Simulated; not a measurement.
# MnCoO2, PBE with spin-orbit coupling: a self-consistent calculation at fixed positions

Program: an electronic-structure code (development build), plane waves with its own PAW datasets. The cell is a known structure type with other elements put in, at an estimated volume. It was generated, and needn't be a real material.

## Input

Lengths are in Å, energies in eV and positions fractional. Keys for the starting density, mixing and convergence are left out.

```yaml
crystal:
  lattice:
    - [1.432708, 2.481521, 0.0]
    - [-1.432708, 2.481521, 0.0]
    - [0.0, -1.654347, 6.00277]
  atoms:
    - { symbol: Mn, position: [0.0, 0.0, 0.0], spin: 4.31, spin_axis: [0.0, 0.0, 1.0] }
    - { symbol: Co, position: [0.5, 0.5, 0.5], spin: 2.87, spin_axis: [0.59592, 0.0, 0.80304] }
    - { symbol: O, position: [0.11215, 0.11215, 0.33645] }
    - { symbol: O, position: [0.88785, 0.88785, 0.66355] }
kpoints:
  mp_grid: { grid: [7, 7, 3], shift: [0.5, 0.5, 0.0] }
magnetization:
  noncollinear: true
  spin_orbit: true
scf:
  occupations: { method: fermi_dirac }
hamiltonian:
  pseudopotentials: { kind: paw_fr }
  xc: pbe
basis:
  ecutwfc: 420
```

## Result

The moments were held by a constraint that the input above leaves out: spin_locking {"lock_directions": true}.

- Free energy: -10158.8879 eV per cell, -2539.7220 eV per atom (its zero depends on the PAW datasets)
- Energy extrapolated to zero smearing: -10158.8612 eV per cell
- Valence electrons: 44
- k-points at the start of the run: 74
- Spin: spinor wavefunctions
- Total spin moment of the cell: about (0.0, 0.0, 3.8) μB

Electrons near each atom are the smooth valence density's integral over a sphere (radii in Å: Mn 1.40, Co 1.39, O 0.95). The spheres may overlap, only waves up to 11 Å⁻¹ are summed, and the values aren't ionic charges. The spin moments are the program's own, under a smooth weight round each atom that overlaps its neighbours', so an atom can show some of a neighbour's spin and they needn't add up to the total.

| Atom | Electrons | Spin moment (x, y, z), μB |
|---|---|---|
| Mn 1 | 14.29 | 0.00, 0.00, 3.35 |
| Co 2 | 17.76 | 0.04, 0.00, 0.08 |
| O 3 | 5.70 | 0.00, 0.00, 0.14 |
| O 4 | 5.70 | 0.00, 0.00, 0.14 |

Long-wave Fourier components of the smooth valence density, as its integral over the cell times exp(-iG·r), in electrons:

| h k l | d, Å | Re | Im |
|---|---|---|---|
| 0 0 1 | 6.003 | -7.84 | 0.00 |
| 0 0 2 | 3.001 | 18.8 | 0.00 |
| 0 1 0 | 2.458 | 3.59 | 0.00 |
| 1 0 0 | 2.458 | 3.59 | 0.00 |
| 1 1 -1 | 2.458 | 3.59 | 0.00 |
| 0 1 -1 | 2.392 | 21.0 | 0.00 |
| 1 0 -1 | 2.392 | 21.0 | 0.00 |
| 1 1 0 | 2.392 | 21.0 | 0.00 |
| 0 1 1 | 2.173 | 12.1 | 0.00 |
| 1 0 1 | 2.173 | 12.1 | 0.00 |
| 1 1 -2 | 2.173 | 12.1 | 0.00 |
| 0 1 -2 | 2.043 | -7.77 | 0.00 |
| 1 0 -2 | 2.043 | -7.77 | 0.00 |
| 1 1 1 | 2.043 | -7.78 | 0.00 |
